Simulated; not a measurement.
# ITm2O2, a composed functional: a self-consistent calculation at fixed positions

Program: an electronic-structure code (development build), plane waves with its own PAW datasets. The cell is a crystal's, with a point defect. It was generated, and needn't be a real material.

## Input

Lengths are in Å, energies in eV and positions fractional. Keys for the starting density, mixing and convergence are left out.

```yaml
crystal:
  lattice:
    - [3.778335, 0.002943, 0.002032]
    - [0.002943, 3.779562, -0.000658]
    - [0.004792, -0.001552, 8.919262]
  atoms:
    - { symbol: I, position: [0.534738, 0.986749, 0.344138] }
    - { symbol: Tm, position: [0.018191, 0.49975, 0.130888] }
    - { symbol: Tm, position: [0.525845, 0.992812, 0.883807] }
    - { symbol: O, position: [0.993452, 0.993355, 0.98911] }
    - { symbol: O, position: [0.481683, 0.483268, 0.984081] }
kpoints:
  mp_grid: { grid: [5, 5, 2], shift: [0.0, 0.0, 0.0] }
magnetization:
  spin_polarized: false
scf:
  occupations: { method: fermi_dirac }
  lower_state_search: "off"
hamiltonian:
  pseudopotentials: { kind: paw }
  xc: { exchange: { b88: 0.64, rpbe: 0.36 }, correlation: vwn5 }
basis:
  ecutwfc: 420
```

## Result

- Free energy: -34788.4533 eV per cell, -6957.6907 eV per atom (its zero depends on the PAW datasets)
- Energy extrapolated to zero smearing: -34788.0571 eV per cell
- Valence electrons: 75
- k-points at the start of the run: 26
- Spin: not polarised

Electrons near each atom are the smooth valence density's integral over a sphere (radii in Å: I 1.40, Tm 1.40, O 0.95). The spheres may overlap, only waves up to 11 Å⁻¹ are summed, and the values aren't ionic charges.

| Atom | Electrons |
|---|---|
| I 1 | 15.23 |
| Tm 2 | 21.01 |
| Tm 3 | 21.43 |
| O 4 | 5.84 |
| O 5 | 5.84 |

Long-wave Fourier components of the smooth valence density, as its integral over the cell times exp(-iG·r), in electrons:

| h k l | d, Å | Re | Im |
|---|---|---|---|
| 0 0 1 | 8.919 | 33.8 | -13.8 |
| 0 0 2 | 4.460 | 6.66 | 14.2 |
| 0 1 0 | 3.780 | 12.1 | 1.46 |
| 1 0 0 | 3.778 | -11.7 | 3.08 |
| 0 1 -1 | 3.480 | -5.53 | -14.5 |
| 1 0 1 | 3.480 | 4.13 | -15.5 |
| 0 1 1 | 3.480 | -4.94 | 14.0 |
| 1 0 -1 | 3.478 | 6.38 | 13.5 |
| 0 0 3 | 2.973 | -2.93 | 3.49 |
| 1 0 2 | 2.884 | -5.19 | -40.4 |
| 0 1 -2 | 2.884 | 0.58 | -40.1 |
| 0 1 2 | 2.883 | -2.25 | 39.1 |
| 1 0 -2 | 2.881 | 7.05 | 38.9 |
| 1 1 0 | 2.674 | -29.9 | 5.88 |

This state isn't known to be the ground state.
